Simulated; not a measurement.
# EuPdGa3, a composed functional: a self-consistent calculation at fixed positions

Program: an electronic-structure code (development build), plane waves with its own PAW datasets. The cell is a known structure type with other elements put in, then strained and with its atoms displaced. It was generated, and needn't be a real material.

## Input

Lengths are in Å, energies in eV and positions fractional. Keys for the starting density, mixing and convergence are left out.

```yaml
crystal:
  lattice:
    - [-0.122981, 4.434624, 0.000337]
    - [4.27816, -0.122981, 0.111098]
    - [1.938162, 2.155399, -5.212729]
  atoms:
    - { symbol: Eu, position: [0.113729, 0.096452, 0.734465] }
    - { symbol: Pd, position: [0.534897, 0.540635, 0.938718] }
    - { symbol: Ga, position: [0.88394, 0.377038, 0.243261] }
    - { symbol: Ga, position: [0.380071, 0.916448, 0.223832] }
    - { symbol: Ga, position: [0.705752, 0.753725, 0.504897] }
kpoints:
  mp_grid: { grid: [5, 5, 4], shift: [0.0, 0.0, 0.5] }
magnetization:
  spin_polarized: false
scf:
  occupations: { method: fermi_dirac, width: 0.0413 }
  lower_state_search: "off"
hamiltonian:
  pseudopotentials: { kind: paw }
  xc: { exchange: { rpw86: 0.78, slater: 0.22 }, correlation: lda }
basis:
  ecutwfc: 420
```

## Result

- Free energy: -27294.3520 eV per cell, -5458.8704 eV per atom (its zero depends on the PAW datasets)
- Energy extrapolated to zero smearing: -27294.3204 eV per cell
- Valence electrons: 74
- k-points at the start of the run: 50
- Spin: not polarised

Electrons near each atom are the smooth valence density's integral over a sphere (radii in Å: Eu 1.40, Pd 1.40, Ga 1.40). The spheres may overlap, only waves up to 11 Å⁻¹ are summed, and the values aren't ionic charges.

| Atom | Electrons |
|---|---|
| Eu 1 | 14.74 |
| Pd 2 | 17.50 |
| Ga 3 | 12.11 |
| Ga 4 | 12.11 |
| Ga 5 | 12.43 |

Long-wave Fourier components of the smooth valence density, as its integral over the cell times exp(-iG·r), in electrons:

| h k l | d, Å | Re | Im |
|---|---|---|---|
| 0 0 1 | 5.263 | 4.05 | -2.72 |
| 1 0 0 | 4.086 | -7.45 | 5.14 |
| 1 0 1 | 4.079 | -5.45 | -3.88 |
| 0 1 0 | 4.030 | -1.97 | 5.19 |
| 0 1 1 | 3.885 | -9.57 | -2.76 |
| 1 -1 0 | 3.164 | 12.6 | 0.40 |
| 1 1 1 | 2.990 | 11.3 | 5.68 |
| 0 1 -1 | 2.783 | -11.8 | -7.40 |
| 1 -1 1 | 2.757 | -1.71 | 27.8 |
| 1 0 -1 | 2.753 | -13.4 | -8.73 |
| 1 0 2 | 2.747 | -20.7 | 8.55 |
| 1 -1 -1 | 2.668 | -0.11 | -31.8 |
| 1 1 0 | 2.644 | 0.17 | -31.8 |
| 0 1 2 | 2.643 | -16.2 | 6.73 |

A later search on this cell and these settings reached a state 2.9 meV per atom lower, so the state above isn't the ground state.
